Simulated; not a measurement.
# Ga4Pt4Mn4, PBE: a self-consistent calculation at fixed positions

Program: an electronic-structure code (development build), plane waves with its own PAW datasets. The cell is a slab in vacuum. It was generated, and needn't be a real material.

## Input

Lengths are in Å, energies in eV and positions fractional. Keys for the starting density, mixing and convergence are left out.

```yaml
crystal:
  lattice:
    - [7.057587, 0.0, 0.0]
    - [-1.333409, -4.119839, 0.0]
    - [0.0, 0.0, 22.03998128]
  atoms:
    - { symbol: Ga, position: [0.300457, 0.252188, 0.38566276] }
    - { symbol: Ga, position: [0.625674, 0.934653, 0.52786617] }
    - { symbol: Ga, position: [0.85118, 0.511316, 0.41330285] }
    - { symbol: Ga, position: [0.159719, 0.216539, 0.55768204] }
    - { symbol: Pt, position: [0.969507, 0.139315, 0.46093077] }
    - { symbol: Pt, position: [0.28021, 0.742896, 0.60371013] }
    - { symbol: Pt, position: [0.546019, 0.356263, 0.47841023] }
    - { symbol: Pt, position: [0.819856, 0.041282, 0.61433724] }
    - { symbol: Mn, position: [0.204466, 0.736071, 0.46648304] }
    - { symbol: Mn, position: [0.565427, 0.393801, 0.61290918] }
    - { symbol: Mn, position: [0.586501, 0.888964, 0.39128239] }
    - { symbol: Mn, position: [0.868231, 0.533122, 0.53322394] }
kpoints:
  mp_grid: { grid: [3, 5, 1], shift: [0.5, 0.0, 0.0] }
magnetization:
  spin_polarized: false
scf:
  occupations: { method: fermi_dirac }
  lower_state_search: "off"
hamiltonian:
  pseudopotentials: { kind: paw }
  xc: pbe
efield:
  axis: 3
  dipole_correction: true
basis:
  ecutwfc: 420
```

## Result

- Free energy: -80811.0555 eV per cell, -6734.2546 eV per atom (its zero depends on the PAW datasets)
- Energy extrapolated to zero smearing: -80810.5658 eV per cell
- Valence electrons: 184
- k-points at the start of the run: 8
- Spin: not polarised

Electrons near each atom are the smooth valence density's integral over a sphere (radii in Å: Ga 1.40, Pt 1.40, Mn 1.40). The spheres may overlap, only waves up to 11 Å⁻¹ are summed, and the values aren't ionic charges.

| Atom | Electrons |
|---|---|
| Ga 1 | 11.82 |
| Ga 2 | 12.55 |
| Ga 3 | 12.35 |
| Ga 4 | 12.26 |
| Pt 5 | 17.17 |
| Pt 6 | 16.82 |
| Pt 7 | 17.14 |
| Pt 8 | 16.92 |
| Mn 9 | 14.23 |
| Mn 10 | 14.04 |
| Mn 11 | 13.96 |
| Mn 12 | 14.55 |

Long-wave Fourier components of the smooth valence density, as the integral over the cell of the density times exp(-iG·r), in electrons:

| h k l | d, Å | Re | Im |
|---|---|---|---|
| 0 0 1 | 22.040 | -160 | 7.74 |
| 0 0 2 | 11.020 | 99.1 | -10.2 |
| 0 0 3 | 7.347 | -29.5 | 5.41 |
| 1 0 0 | 6.715 | -5.56 | 12.6 |
| 1 0 1 | 6.423 | -0.98 | -10.3 |
| 1 0 -1 | 6.423 | 4.96 | -12.0 |
| 1 0 2 | 5.734 | 9.79 | 6.97 |
| 1 0 -2 | 5.734 | 2.99 | 8.10 |
| 0 0 4 | 5.510 | -20.8 | 3.87 |
| 1 0 3 | 4.956 | -15.1 | -4.86 |
| 1 0 -3 | 4.956 | -13.0 | -2.66 |
| 0 0 5 | 4.408 | 37.3 | -12.5 |
| 1 0 4 | 4.260 | 13.8 | 5.04 |
| 1 0 -4 | 4.260 | 17.3 | -1.59 |

This state isn't known to be the ground state. Spin polarisation was switched off, and a magnetic state may lie much lower.
